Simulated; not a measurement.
# Be2, r2SCAN: a self-consistent calculation at fixed positions

Program: an electronic-structure code (development build), plane waves with its own PAW datasets. The cell matches entry 9012014 of the Crystallography Open Database, at 0.980 times its volume per atom.

## Input

Lengths are in Å, energies in eV and positions fractional. Keys for the starting density, mixing and convergence are left out.

```yaml
crystal:
  lattice:
    - [2.27793548, 0.0, 0.0]
    - [-1.13896774, 1.97275053, 0.0]
    - [0.0, 0.0, 3.56908345]
  atoms:
    - { symbol: Be, position: [0.33333, 0.66667, 0.25] }
    - { symbol: Be, position: [0.66666, 0.33333, 0.75] }
kpoints:
  mp_grid: { grid: [9, 9, 5], shift: [0.0, 0.0, 0.5] }
magnetization:
  spin_polarized: false
scf:
  occupations: { method: gaussian, width: 0.0588 }
  lower_state_search: "off"
hamiltonian:
  pseudopotentials: { kind: paw }
  xc: r2scan
basis:
  ecutwfc: 500
```

## Result

- Free energy: -186.6916 eV per cell, -93.3458 eV per atom (its zero depends on the PAW datasets)
- Energy extrapolated to zero smearing: -186.6912 eV per cell
- Valence electrons: 4
- k-points at the start of the run: 36
- Spin: not polarised

Electrons near each atom are the smooth valence density's integral over a sphere (radii in Å: Be 1.31). The spheres may overlap, only waves up to 11 Å⁻¹ are summed, and the values aren't ionic charges.

| Atom | Electrons |
|---|---|
| Be 1 | 2.37 |
| Be 2 | 2.37 |

Long-wave Fourier components of the smooth valence density, as its integral over the cell times exp(-iG·r), in electrons:

| h k l | d, Å | Re | Im |
|---|---|---|---|
| 1 0 0 | 1.973 | -0.07 | 0.00 |
| 1 -1 0 | 1.973 | -0.07 | 0.00 |
| 0 1 0 | 1.973 | -0.07 | 0.00 |
| 0 0 2 | 1.784 | 0.08 | 0.00 |
| 1 0 1 | 1.727 | 0.10 | 0.00 |
| 1 0 -1 | 1.727 | -0.10 | 0.00 |
| 1 -1 1 | 1.727 | -0.10 | 0.00 |
| 1 -1 -1 | 1.727 | 0.10 | 0.00 |
| 0 1 1 | 1.727 | -0.10 | 0.00 |
| 0 1 -1 | 1.727 | 0.10 | 0.00 |
| 0 1 2 | 1.323 | -0.04 | 0.00 |
| 0 1 -2 | 1.323 | -0.04 | 0.00 |
| 1 0 2 | 1.323 | -0.04 | 0.00 |
| 1 0 -2 | 1.323 | -0.04 | 0.00 |

This state isn't known to be the ground state.
